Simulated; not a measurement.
# Sn3GeHf4, PBE: a self-consistent calculation at fixed positions

Program: an electronic-structure code (development build), plane waves with its own PAW datasets. The cell is a crystal's, with a point defect. It was generated, and needn't be a real material.

## Input

Lengths are in Å, energies in eV and positions fractional. Keys for the starting density, mixing and convergence are left out.

```yaml
crystal:
  lattice:
    - [5.488155, -0.051309, 0.062472]
    - [-0.051309, 5.721798, -0.012786]
    - [0.062472, -0.012786, 5.665206]
  atoms:
    - { symbol: Sn, position: [0.858776, 0.841955, 0.84047] }
    - { symbol: Sn, position: [0.630512, 0.154846, 0.338557] }
    - { symbol: Sn, position: [0.328676, 0.660078, 0.158587] }
    - { symbol: Ge, position: [0.161799, 0.330928, 0.649906] }
    - { symbol: Hf, position: [0.145961, 0.169527, 0.143991] }
    - { symbol: Hf, position: [0.327772, 0.840501, 0.664396] }
    - { symbol: Hf, position: [0.675477, 0.35114, 0.86759] }
    - { symbol: Hf, position: [0.836541, 0.643671, 0.328324] }
kpoints:
  mp_grid: { grid: [4, 3, 3], shift: [0.5, 0.0, 0.5] }
magnetization:
  spin_polarized: false
scf:
  occupations: { method: fermi_dirac }
  lower_state_search: "off"
hamiltonian:
  pseudopotentials: { kind: paw }
  xc: pbe
basis:
  ecutwfc: 420
```

## Result

- Free energy: -85254.6799 eV per cell, -10656.8350 eV per atom (its zero depends on the PAW datasets)
- Energy extrapolated to zero smearing: -85254.5658 eV per cell
- Valence electrons: 160
- k-points at the start of the run: 18
- Spin: not polarised

Electrons near each atom are the smooth valence density's integral over a sphere (radii in Å: Sn 1.40, Ge 1.40, Hf 1.40). The spheres may overlap, only waves up to 11 Å⁻¹ are summed, and the values aren't ionic charges.

| Atom | Electrons |
|---|---|
| Sn 1 | 12.48 |
| Sn 2 | 12.42 |
| Sn 3 | 12.46 |
| Ge 4 | 12.86 |
| Hf 5 | 23.91 |
| Hf 6 | 23.90 |
| Hf 7 | 23.88 |
| Hf 8 | 23.91 |

Long-wave Fourier components of the smooth valence density, as its integral over the cell times exp(-iG·r), in electrons:

| h k l | d, Å | Re | Im |
|---|---|---|---|
| 0 1 0 | 5.721 | -3.64 | -1.96 |
| 0 0 1 | 5.664 | 6.24 | -1.53 |
| 1 0 0 | 5.487 | 5.02 | -1.57 |
| 0 1 -1 | 4.034 | 0.23 | -23.0 |
| 0 1 1 | 4.017 | -3.22 | -15.3 |
| 1 -1 0 | 3.996 | -1.61 | -19.9 |
| 1 0 1 | 3.986 | 6.93 | -9.71 |
| 1 1 0 | 3.924 | -0.26 | -22.5 |
| 1 0 -1 | 3.897 | -2.19 | 18.2 |
| 1 -1 1 | 3.295 | 15.2 | -20.7 |
| 1 1 1 | 3.246 | 21.5 | 20.6 |
| 1 -1 -1 | 3.236 | 16.5 | 17.8 |
| 1 1 -1 | 3.206 | 17.7 | -25.7 |
| 0 2 0 | 2.861 | -39.0 | 1.52 |

This state isn't known to be the ground state.
